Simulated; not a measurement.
# Se4Sn2Al2, PBEsol: a self-consistent calculation at fixed positions

Program: an electronic-structure code (development build), plane waves with its own PAW datasets. The cell is a known structure type with other elements put in, then strained and with its atoms displaced. It was generated, and needn't be a real material.

## Input

Lengths are in Å, energies in eV and positions fractional. Keys for the starting density, mixing and convergence are left out.

```yaml
crystal:
  lattice:
    - [-0.162954, 6.24304, -0.132174]
    - [5.962471, -0.162954, -0.156083]
    - [3.051506, 3.168546, -5.942693]
  atoms:
    - { symbol: Se, position: [0.388087, 0.386216, 0.729723] }
    - { symbol: Se, position: [0.584488, 0.102222, 0.257446] }
    - { symbol: Se, position: [0.887325, 0.856205, 0.764058] }
    - { symbol: Se, position: [0.146872, 0.616575, 0.253454] }
    - { symbol: Sn, position: [0.019193, 0.996542, 0.020075] }
    - { symbol: Sn, position: [0.751964, 0.227043, 0.486885] }
    - { symbol: Al, position: [0.508205, 0.480292, 0.017128] }
    - { symbol: Al, position: [0.25921, 0.685966, 0.529422] }
kpoints:
  mp_grid: { grid: [4, 4, 3], shift: [0.0, 0.5, 0.0] }
magnetization:
  spin_polarized: false
scf:
  occupations: { method: fermi_dirac }
  lower_state_search: "off"
hamiltonian:
  pseudopotentials: { kind: paw }
  xc: pbesol
basis:
  ecutwfc: 420
```

## Result

- Free energy: -34645.5162 eV per cell, -4330.6895 eV per atom (its zero depends on the PAW datasets)
- Energy extrapolated to zero smearing: -34645.4440 eV per cell
- Valence electrons: 98
- k-points at the start of the run: 24
- Spin: not polarised

Electrons near each atom are the smooth valence density's integral over a sphere (radii in Å: Se 1.40, Sn 1.40, Al 1.40). The spheres may overlap, only waves up to 11 Å⁻¹ are summed, and the values aren't ionic charges.

| Atom | Electrons |
|---|---|
| Se 1 | 15.25 |
| Se 2 | 15.14 |
| Se 3 | 15.02 |
| Se 4 | 15.12 |
| Sn 5 | 12.32 |
| Sn 6 | 12.27 |
| Al 7 | 1.96 |
| Al 8 | 2.14 |

Long-wave Fourier components of the smooth valence density, as its integral over the cell times exp(-iG·r), in electrons:

| h k l | d, Å | Re | Im |
|---|---|---|---|
| 0 0 1 | 5.788 | -1.57 | -2.49 |
| 1 0 1 | 5.594 | 9.19 | -6.82 |
| 0 1 1 | 5.412 | 8.36 | 7.92 |
| 1 0 0 | 5.386 | 6.04 | 4.44 |
| 0 1 0 | 5.179 | 9.59 | -6.82 |
| 1 -1 0 | 4.427 | 0.26 | -1.16 |
| 1 1 1 | 4.189 | -0.89 | -0.68 |
| 1 -1 -1 | 3.530 | 16.6 | -49.9 |
| 1 1 2 | 3.510 | 20.6 | -47.5 |
| 1 -1 1 | 3.503 | 22.9 | 43.0 |
| 1 0 2 | 3.350 | 5.50 | 11.6 |
| 0 1 2 | 3.321 | 8.16 | -8.23 |
| 1 1 0 | 3.288 | 16.3 | 45.6 |
| 1 0 -1 | 3.216 | 12.8 | -9.35 |

This state isn't known to be the ground state.
